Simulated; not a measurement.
# ReO3, revPBE0: a self-consistent calculation at fixed positions

Program: an electronic-structure code (development build), plane waves with its own PAW datasets. The cell matches entry 1010031 of the Crystallography Open Database, at 0.989 times its volume per atom.

## Input

Lengths are in Å, energies in eV and positions fractional. Keys for the starting density, mixing and convergence are left out.

```yaml
crystal:
  lattice:
    - [3.71972451, 0.0, 0.0]
    - [0.0, 3.71972451, 0.0]
    - [0.0, 0.0, 3.71972451]
  atoms:
    - { symbol: Re, position: [0.0, 0.0, 0.0], spin: 2.0 }
    - { symbol: O, position: [0.5, 0.0, 0.0], spin: 0.0 }
    - { symbol: O, position: [0.0, 0.5, 0.0], spin: 0.0 }
    - { symbol: O, position: [0.0, 0.0, 0.5], spin: 0.0 }
kpoints:
  mp_grid: { grid: [5, 5, 5], shift: [0, 0, 0] }
magnetization:
  spin_polarized: true
scf:
  occupations: { method: fermi_dirac, width: 0.0755 }
hamiltonian:
  pseudopotentials: { kind: paw }
  xc: revpbe0
basis:
  ecutwfc: 420
```

## Result

- Free energy: -12576.5250 eV per cell, -3144.1312 eV per atom (its zero depends on the PAW datasets)
- Energy extrapolated to zero smearing: -12576.5229 eV per cell
- Valence electrons: 33
- k-points at the start of the run: 10
- Spin: collinear
- Total spin moment of the cell: about 0.2 μB

Electrons near each atom are the smooth valence density's integral over a sphere (radii in Å: Re 1.40, O 0.95). The spheres may overlap, only waves up to 11 Å⁻¹ are summed, and the values aren't ionic charges. The spin moments are the program's own, from other spheres that don't overlap.

| Atom | Electrons | Spin moment, μB |
|---|---|---|
| Re 1 | 15.10 | 0.08 |
| O 2 | 5.88 | 0.02 |
| O 3 | 5.89 | -0.01 |
| O 4 | 5.88 | 0.02 |

Long-wave Fourier components of the smooth valence density, as its integral over the cell times exp(-iG·r), in electrons:

| h k l | d, Å | Re | Im |
|---|---|---|---|
| 0 0 1 | 3.720 | 14.5 | 0.00 |
| 0 1 0 | 3.720 | 14.5 | 0.00 |
| 1 0 0 | 3.720 | 14.5 | 0.00 |
| 0 1 1 | 2.630 | 2.73 | 0.00 |
| 0 1 -1 | 2.630 | 2.73 | 0.00 |
| 1 0 1 | 2.630 | 2.74 | 0.00 |
| 1 0 -1 | 2.630 | 2.74 | 0.00 |
| 1 1 0 | 2.630 | 2.73 | 0.00 |
| 1 -1 0 | 2.630 | 2.73 | 0.00 |
| 1 1 1 | 2.148 | -4.85 | 0.00 |
| 1 1 -1 | 2.148 | -4.85 | 0.00 |
| 1 -1 1 | 2.148 | -4.85 | 0.00 |
| 1 -1 -1 | 2.148 | -4.85 | 0.00 |
| 0 0 2 | 1.860 | 12.2 | 0.00 |

This state isn't known to be the ground state.
